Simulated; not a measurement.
# Na12Cl11, r2SCAN: a self-consistent calculation at fixed positions

Program: an electronic-structure code (development build), plane waves with its own PAW datasets. The cell is a crystal's, with a point defect. It was generated, and needn't be a real material.

## Input

Lengths are in Å, energies in eV and positions fractional. Keys for the starting density, mixing and convergence are left out.

```yaml
crystal:
  lattice:
    - [0.0, 5.68299673, 5.68299673]
    - [5.68299673, 0.0, 5.68299673]
    - [8.5244951, 8.5244951, 0.0]
  atoms:
    - { symbol: Na, position: [0.0, 0.0, 0.0] }
    - { symbol: Na, position: [0.0, 0.0, 0.333333333] }
    - { symbol: Na, position: [0.011790368, 0.011790368, 0.658806422], spin: 0.1667 }
    - { symbol: Na, position: [0.011790368, 0.488209632, 0.007860245], spin: 0.1667 }
    - { symbol: Na, position: [0.0, 0.5, 0.333333333] }
    - { symbol: Na, position: [0.011790368, 0.488209632, 0.658806422], spin: 0.1667 }
    - { symbol: Na, position: [0.488209632, 0.011790368, 0.007860245], spin: 0.1667 }
    - { symbol: Na, position: [0.5, 0.0, 0.333333333] }
    - { symbol: Na, position: [0.488209632, 0.011790368, 0.658806422], spin: 0.1667 }
    - { symbol: Na, position: [0.488209632, 0.488209632, 0.007860245], spin: 0.1667 }
    - { symbol: Na, position: [0.5, 0.5, 0.333333333] }
    - { symbol: Na, position: [0.5, 0.5, 0.666666667] }
    - { symbol: Cl, position: [0.25, 0.25, 0.166666667] }
    - { symbol: Cl, position: [0.25, 0.25, 0.5] }
    - { symbol: Cl, position: [0.25, 0.25, 0.833333333] }
    - { symbol: Cl, position: [0.25, 0.75, 0.166666667] }
    - { symbol: Cl, position: [0.25, 0.75, 0.5] }
    - { symbol: Cl, position: [0.25, 0.75, 0.833333333] }
    - { symbol: Cl, position: [0.75, 0.25, 0.166666667] }
    - { symbol: Cl, position: [0.75, 0.25, 0.5] }
    - { symbol: Cl, position: [0.75, 0.25, 0.833333333] }
    - { symbol: Cl, position: [0.75, 0.75, 0.166666667] }
    - { symbol: Cl, position: [0.75, 0.75, 0.5] }
kpoints:
  mp_grid: { grid: [3, 3, 2], shift: [0.0, 0.0, 0.5] }
magnetization:
  spin_polarized: true
scf:
  occupations: { method: fermi_dirac }
hamiltonian:
  pseudopotentials: { kind: paw }
  xc: r2scan
basis:
  ecutwfc: 500
```

## Result

- Free energy: -29827.2571 eV per cell, -1296.8373 eV per atom (its zero depends on the PAW datasets)
- Energy extrapolated to zero smearing: -29827.2452 eV per cell
- Valence electrons: 185
- k-points at the start of the run: 6
- Spin: collinear
- Total spin moment of the cell: about 0.9 μB

Electrons near each atom are the smooth valence density's integral over a sphere (radii in Å: Na 1.40, Cl 1.28). The spheres may overlap, only waves up to 11 Å⁻¹ are summed, and the values aren't ionic charges. The spin moments are the program's own, from other spheres that don't overlap.

| Atom | Electrons | Spin moment, μB |
|---|---|---|
| Na 1 | 8.23 | 0.00 |
| Na 2 | 8.23 | 0.00 |
| Na 3 | 8.23 | 0.01 |
| Na 4 | 8.23 | 0.01 |
| Na 5 | 8.23 | 0.00 |
| Na 6 | 8.23 | 0.01 |
| Na 7 | 8.23 | 0.01 |
| Na 8 | 8.23 | 0.00 |
| Na 9 | 8.23 | 0.01 |
| Na 10 | 8.23 | 0.01 |
| Na 11 | 8.23 | 0.00 |
| Na 12 | 8.23 | 0.00 |
| Cl 13 | 6.27 | 0.00 |
| Cl 14 | 6.27 | 0.00 |
| Cl 15 | 6.25 | 0.02 |
| Cl 16 | 6.25 | 0.01 |
| Cl 17 | 6.25 | 0.01 |
| Cl 18 | 6.25 | 0.02 |
| Cl 19 | 6.25 | 0.01 |
| Cl 20 | 6.25 | 0.01 |
| Cl 21 | 6.25 | 0.02 |
| Cl 22 | 6.25 | 0.01 |
| Cl 23 | 6.25 | 0.01 |

Long-wave Fourier components of the smooth valence density, as its integral over the cell times exp(-iG·r), in electrons:

| h k l | d, Å | Re | Im |
|---|---|---|---|
| 0 0 1 | 9.843 | -4.37 | -7.58 |
| 1 1 1 | 6.960 | 4.46 | 7.73 |
| 0 1 1 | 6.562 | 6.41 | -3.70 |
| 1 0 1 | 6.562 | 6.41 | -3.70 |
| 0 1 0 | 6.562 | 0.00 | -9.62 |
| 1 0 0 | 6.562 | 0.00 | -9.62 |
| 1 1 2 | 5.683 | -4.55 | 7.87 |
| 1 1 0 | 5.683 | 5.65 | 0.00 |
| 0 0 2 | 4.922 | 4.61 | -7.99 |
| 0 1 2 | 4.775 | 3.66 | 2.11 |
| 1 0 2 | 4.775 | 3.66 | 2.11 |
| 0 1 -1 | 4.775 | -6.28 | -3.62 |
| 1 0 -1 | 4.775 | -6.28 | -3.62 |
| 1 1 3 | 4.019 | -4.47 | 0.00 |

This state isn't known to be the ground state.
